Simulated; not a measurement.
# Hg2Bi3S8, r2SCAN: a self-consistent calculation at fixed positions

Program: an electronic-structure code (development build), plane waves with its own PAW datasets. The cell is a crystal's, with a point defect. It was generated, and needn't be a real material.

## Input

Lengths are in Å, energies in eV and positions fractional. Keys for the starting density, mixing and convergence are left out.

```yaml
crystal:
  lattice:
    - [0.010028, 4.1854, 0.002712]
    - [7.347627, -2.0752, -0.016274]
    - [-0.44534, 2.083336, -12.60027]
  atoms:
    - { symbol: Hg, position: [0.989074, 0.990897, 0.978039] }
    - { symbol: Hg, position: [0.980946, 0.507057, 0.496653] }
    - { symbol: Bi, position: [0.837899, 0.917167, 0.364123] }
    - { symbol: Bi, position: [0.390814, 0.544312, 0.865953] }
    - { symbol: Bi, position: [0.623133, 0.436158, 0.134272] }
    - { symbol: S, position: [0.579096, 0.292935, 0.944308] }
    - { symbol: S, position: [0.321222, 0.683044, 0.050871] }
    - { symbol: S, position: [0.960012, 0.817022, 0.836731] }
    - { symbol: S, position: [0.0249, 0.208197, 0.164895] }
    - { symbol: S, position: [0.634866, 0.791562, 0.556214] }
    - { symbol: S, position: [0.432703, 0.157759, 0.427893] }
    - { symbol: S, position: [0.768413, 0.347392, 0.678713] }
    - { symbol: S, position: [0.183427, 0.635919, 0.325145] }
kpoints:
  mp_grid: { grid: [5, 3, 2], shift: [0.0, 0.0, 0.0] }
magnetization:
  spin_polarized: false
scf:
  occupations: { method: methfessel_paxton, width: 0.0104 }
  lower_state_search: "off"
hamiltonian:
  pseudopotentials: { kind: paw }
  xc: r2scan
basis:
  ecutwfc: 500
```

## Result

- Free energy: -72133.7649 eV per cell, -5548.7511 eV per atom (its zero depends on the PAW datasets)
- Energy extrapolated to zero smearing: -72133.7648 eV per cell
- Valence electrons: 133
- k-points at the start of the run: 16
- Spin: not polarised

Electrons near each atom are the smooth valence density's integral over a sphere (radii in Å: Hg 1.40, Bi 1.40, S 1.32). The spheres may overlap, only waves up to 11 Å⁻¹ are summed, and the values aren't ionic charges.

| Atom | Electrons |
|---|---|
| Hg 1 | 18.64 |
| Hg 2 | 18.46 |
| Bi 3 | 12.57 |
| Bi 4 | 12.67 |
| Bi 5 | 12.63 |
| S 6 | 5.29 |
| S 7 | 5.26 |
| S 8 | 5.43 |
| S 9 | 5.20 |
| S 10 | 5.01 |
| S 11 | 5.02 |
| S 12 | 4.93 |
| S 13 | 5.22 |

Long-wave Fourier components of the smooth valence density, as its integral over the cell times exp(-iG·r), in electrons:

| h k l | d, Å | Re | Im |
|---|---|---|---|
| 0 0 1 | 12.602 | 10.5 | -8.79 |
| 0 1 0 | 7.348 | -15.5 | 6.63 |
| 0 1 -1 | 6.443 | 13.0 | -0.53 |
| 0 0 2 | 6.301 | 34.0 | 19.0 |
| 0 1 1 | 6.257 | 6.80 | -11.0 |
| 0 1 -2 | 4.865 | 17.6 | -12.1 |
| 0 1 2 | 4.706 | -12.7 | 16.8 |
| 0 0 3 | 4.201 | -8.02 | -0.80 |
| 1 0 0 | 3.986 | 18.8 | 12.1 |
| 1 -1 1 | 3.975 | 28.8 | -1.32 |
| 1 0 1 | 3.973 | -4.55 | -12.2 |
| 1 -1 0 | 3.965 | 13.6 | -0.04 |
| 0 1 -3 | 3.701 | 43.1 | 2.65 |
| 0 2 0 | 3.674 | 31.2 | 8.59 |

This state isn't known to be the ground state.
